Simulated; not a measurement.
# Ba4Hg2, a composed functional: a self-consistent calculation at fixed positions

Program: an electronic-structure code (development build), plane waves with its own PAW datasets. The cell is strained, with displaced atoms. It was generated, and needn't be a real material.

## Input

Lengths are in Å, energies in eV and positions fractional. Keys for the starting density, mixing and convergence are left out.

```yaml
crystal:
  lattice:
    - [-2.19417, 2.138585, 7.80352]
    - [4.331733, -0.000704, -0.015457]
    - [-0.001409, 8.6083, -0.015309]
  atoms:
    - { symbol: Ba, position: [0.752019, 0.450765, 0.351257] }
    - { symbol: Ba, position: [0.697779, 0.356344, 0.757269] }
    - { symbol: Ba, position: [0.255199, 0.759962, 0.194063] }
    - { symbol: Ba, position: [0.229686, 0.567592, 0.712426] }
    - { symbol: Hg, position: [0.018382, 0.032685, 0.026344] }
    - { symbol: Hg, position: [0.013732, 0.968143, 0.507735] }
kpoints:
  mp_grid: { grid: [1, 3, 1], shift: [0, 0, 0] }
magnetization:
  spin_polarized: false
scf:
  occupations: { method: fermi_dirac }
hamiltonian:
  pseudopotentials: { kind: paw }
  xc: { preset: r2scan0, exx: 0.164 }
basis:
  ecutwfc: 500
```

## Result

The hybrid ran on the mesh above. Its free energy and density were then corrected to a 3×4×2 mesh, by adding the change that an r2SCAN run showed between the two meshes.

- Free energy: -51511.9853 eV per cell, -8585.3309 eV per atom (its zero depends on the PAW datasets)
- Valence electrons: 80
- k-points at the start of the run: 2
- Spin: not polarised

Electrons near each atom are the smooth valence density's integral over a sphere (radii in Å: Ba 1.40, Hg 1.40). The spheres may overlap, only waves up to 11 Å⁻¹ are summed, and the values aren't ionic charges.

| Atom | Electrons |
|---|---|
| Ba 1 | 7.35 |
| Ba 2 | 7.33 |
| Ba 3 | 7.34 |
| Ba 4 | 7.33 |
| Hg 5 | 18.59 |
| Hg 6 | 18.64 |

Long-wave Fourier components of the smooth valence density, as its integral over the cell times exp(-iG·r), in electrons:

| h k l | d, Å | Re | Im |
|---|---|---|---|
| 0 0 1 | 8.306 | -3.98 | -0.24 |
| 1 0 0 | 7.799 | 35.3 | -4.14 |
| 1 0 1 | 6.620 | -1.90 | -9.09 |
| 1 0 -1 | 5.061 | 0.34 | -1.64 |
| 1 -1 0 | 4.181 | 17.8 | -8.17 |
| 0 1 0 | 4.166 | 17.6 | 1.70 |
| 0 0 2 | 4.153 | 14.7 | -6.83 |
| 1 0 2 | 4.145 | 19.0 | -7.62 |
| 2 0 1 | 3.952 | 6.13 | -2.27 |
| 2 0 0 | 3.900 | 10.7 | -9.80 |
| 1 -1 1 | 3.843 | -3.21 | 5.95 |
| 0 1 1 | 3.836 | 8.01 | -9.58 |
| 1 -1 -1 | 3.635 | 3.29 | 7.77 |
| 0 1 -1 | 3.621 | -0.92 | 1.18 |

This state isn't known to be the ground state.
